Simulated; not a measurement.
# Ta5As4, PBE: a self-consistent calculation at fixed positions

Program: an electronic-structure code (development build), plane waves with its own PAW datasets. The cell is a slab in vacuum. It was generated, and needn't be a real material.

## Input

Lengths are in Å, energies in eV and positions fractional. Keys for the starting density, mixing and convergence are left out.

```yaml
crystal:
  lattice:
    - [7.233188, 0.0, 0.0]
    - [-0.655394, 7.261694, 0.0]
    - [0.0, 0.0, 19.58147066]
  atoms:
    - { symbol: Ta, position: [0.068432, 0.954946, 0.50961515] }
    - { symbol: As, position: [0.904433, 0.229007, 0.55571937] }
    - { symbol: As, position: [0.772091, 0.704443, 0.50948603] }
    - { symbol: As, position: [0.240041, 0.64776, 0.46326974] }
    - { symbol: As, position: [0.413965, 0.199282, 0.51525438] }
    - { symbol: Ta, position: [0.062571, 0.521048, 0.55598431] }
    - { symbol: Ta, position: [0.40969, 0.821805, 0.56591616] }
    - { symbol: Ta, position: [0.086204, 0.292662, 0.4433969] }
    - { symbol: Ta, position: [0.705688, 0.042794, 0.43408384] }
kpoints:
  mp_grid: { grid: [3, 3, 1], shift: [0.5, 0.5, 0.0] }
magnetization:
  spin_polarized: false
scf:
  occupations: { method: fermi_dirac, width: 0.1225 }
  lower_state_search: "off"
hamiltonian:
  pseudopotentials: { kind: paw }
  xc: pbe
efield:
  axis: 3
  dipole_correction: true
  amplitude: 0.268
basis:
  ecutwfc: 420
```

## Result

- Free energy: -69073.2974 eV per cell, -7674.8108 eV per atom (its zero depends on the PAW datasets)
- Energy extrapolated to zero smearing: -69072.9666 eV per cell
- Valence electrons: 125
- k-points at the start of the run: 5
- Spin: not polarised

Electrons near each atom are the smooth valence density's integral over a sphere (radii in Å: Ta 1.40, As 1.40). The spheres may overlap, only waves up to 11 Å⁻¹ are summed, and the values aren't ionic charges.

| Atom | Electrons |
|---|---|
| Ta 1 | 11.06 |
| As 2 | 14.36 |
| As 3 | 13.95 |
| As 4 | 14.29 |
| As 5 | 13.84 |
| Ta 6 | 11.33 |
| Ta 7 | 10.85 |
| Ta 8 | 11.09 |
| Ta 9 | 10.72 |

Long-wave Fourier components of the smooth valence density, as its integral over the cell times exp(-iG·r), in electrons:

| h k l | d, Å | Re | Im |
|---|---|---|---|
| 0 0 1 | 19.581 | -118 | 4.61 |
| 0 0 2 | 9.791 | 98.9 | -8.56 |
| 0 1 0 | 7.262 | 6.45 | -1.60 |
| 1 0 0 | 7.204 | 20.3 | -9.52 |
| 0 1 1 | 6.809 | -7.75 | -0.74 |
| 0 1 -1 | 6.809 | -4.04 | 2.82 |
| 1 0 1 | 6.761 | -18.6 | 10.2 |
| 1 0 -1 | 6.761 | -19.6 | 8.25 |
| 0 0 3 | 6.527 | -72.8 | 11.3 |
| 0 1 2 | 5.832 | 7.11 | 3.25 |
| 0 1 -2 | 5.832 | 1.85 | -2.24 |
| 1 0 2 | 5.803 | 15.4 | -10.3 |
| 1 0 -2 | 5.803 | 15.9 | -6.48 |
| 1 -1 0 | 5.361 | -15.1 | 20.2 |

This state isn't known to be the ground state.
